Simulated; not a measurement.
# Si2O6Na4, PBE: a self-consistent calculation at fixed positions

Program: an electronic-structure code (development build), plane waves with its own PAW datasets. The cell is strained, with displaced atoms. It was generated, and needn't be a real material.

## Input

Lengths are in Å, energies in eV and positions fractional. Keys for the starting density, mixing and convergence are left out.

```yaml
crystal:
  lattice:
    - [-0.075197, 5.992888, 0.053905]
    - [5.362883, -3.061585, -0.059405]
    - [0.029932, -0.04307, -4.574175]
  atoms:
    - { symbol: Si, position: [0.191619, 0.00128, 0.469585] }
    - { symbol: Si, position: [0.860571, 0.017742, 0.925553] }
    - { symbol: O, position: [0.403406, 0.250018, 0.455756] }
    - { symbol: O, position: [0.577505, 0.74656, 0.988698] }
    - { symbol: O, position: [0.156439, 0.719429, 0.478879] }
    - { symbol: O, position: [0.83575, 0.272385, 0.0058] }
    - { symbol: Na, position: [0.498074, 0.338248, 0.001242] }
    - { symbol: Na, position: [0.522095, 0.695975, 0.494588] }
    - { symbol: Na, position: [0.161903, 0.646709, 0.017413] }
    - { symbol: Na, position: [0.832252, 0.32901, 0.48827] }
    - { symbol: O, position: [0.085346, 0.988271, 0.103884] }
    - { symbol: O, position: [0.921434, 0.986771, 0.576404] }
kpoints:
  mp_grid: { grid: [4, 4, 4], shift: [0.0, 0.5, 0.0] }
magnetization:
  spin_polarized: false
scf:
  occupations: { method: gaussian, width: 0.2056 }
  lower_state_search: "off"
hamiltonian:
  pseudopotentials: { kind: paw }
  xc: pbe
basis:
  ecutwfc: 420
```

## Result

- Free energy: -10632.3401 eV per cell, -886.0283 eV per atom (its zero depends on the PAW datasets)
- Energy extrapolated to zero smearing: -10632.3401 eV per cell
- Valence electrons: 80
- k-points at the start of the run: 32
- Spin: not polarised

Electrons near each atom are the smooth valence density's integral over a sphere (radii in Å: Si 1.40, O 0.95, Na 1.40). The spheres may overlap, only waves up to 11 Å⁻¹ are summed, and the values aren't ionic charges.

| Atom | Electrons |
|---|---|
| Si 1 | 7.79 |
| Si 2 | 6.46 |
| O 3 | 6.00 |
| O 4 | 5.78 |
| O 5 | 5.81 |
| O 6 | 5.77 |
| Na 7 | 8.55 |
| Na 8 | 8.57 |
| Na 9 | 8.63 |
| Na 10 | 8.53 |
| O 11 | 5.93 |
| O 12 | 5.96 |

Long-wave Fourier components of the smooth valence density, as the integral over the cell of the density times exp(-iG·r), in electrons:

| h k l | d, Å | Re | Im |
|---|---|---|---|
| 0 1 0 | 5.324 | -1.37 | 0.74 |
| 1 -1 0 | 5.277 | -0.46 | 0.40 |
| 1 0 0 | 5.167 | 0.79 | 0.12 |
| 0 0 1 | 4.573 | -0.36 | -4.06 |
| 1 -1 -1 | 3.494 | 4.36 | -2.47 |
| 0 1 1 | 3.490 | -3.53 | -0.49 |
| 0 1 -1 | 3.448 | -1.80 | -1.54 |
| 1 0 -1 | 3.441 | 4.11 | -1.34 |
| 1 -1 1 | 3.419 | -5.07 | -0.27 |
| 1 0 1 | 3.408 | -5.47 | -2.01 |
| 1 -2 0 | 3.087 | 30.0 | -0.99 |
| 1 1 0 | 3.021 | 21.8 | -0.05 |
| 2 -1 0 | 2.995 | -25.9 | -0.98 |
| 0 2 0 | 2.662 | -20.1 | 1.39 |

This state isn't known to be the ground state.
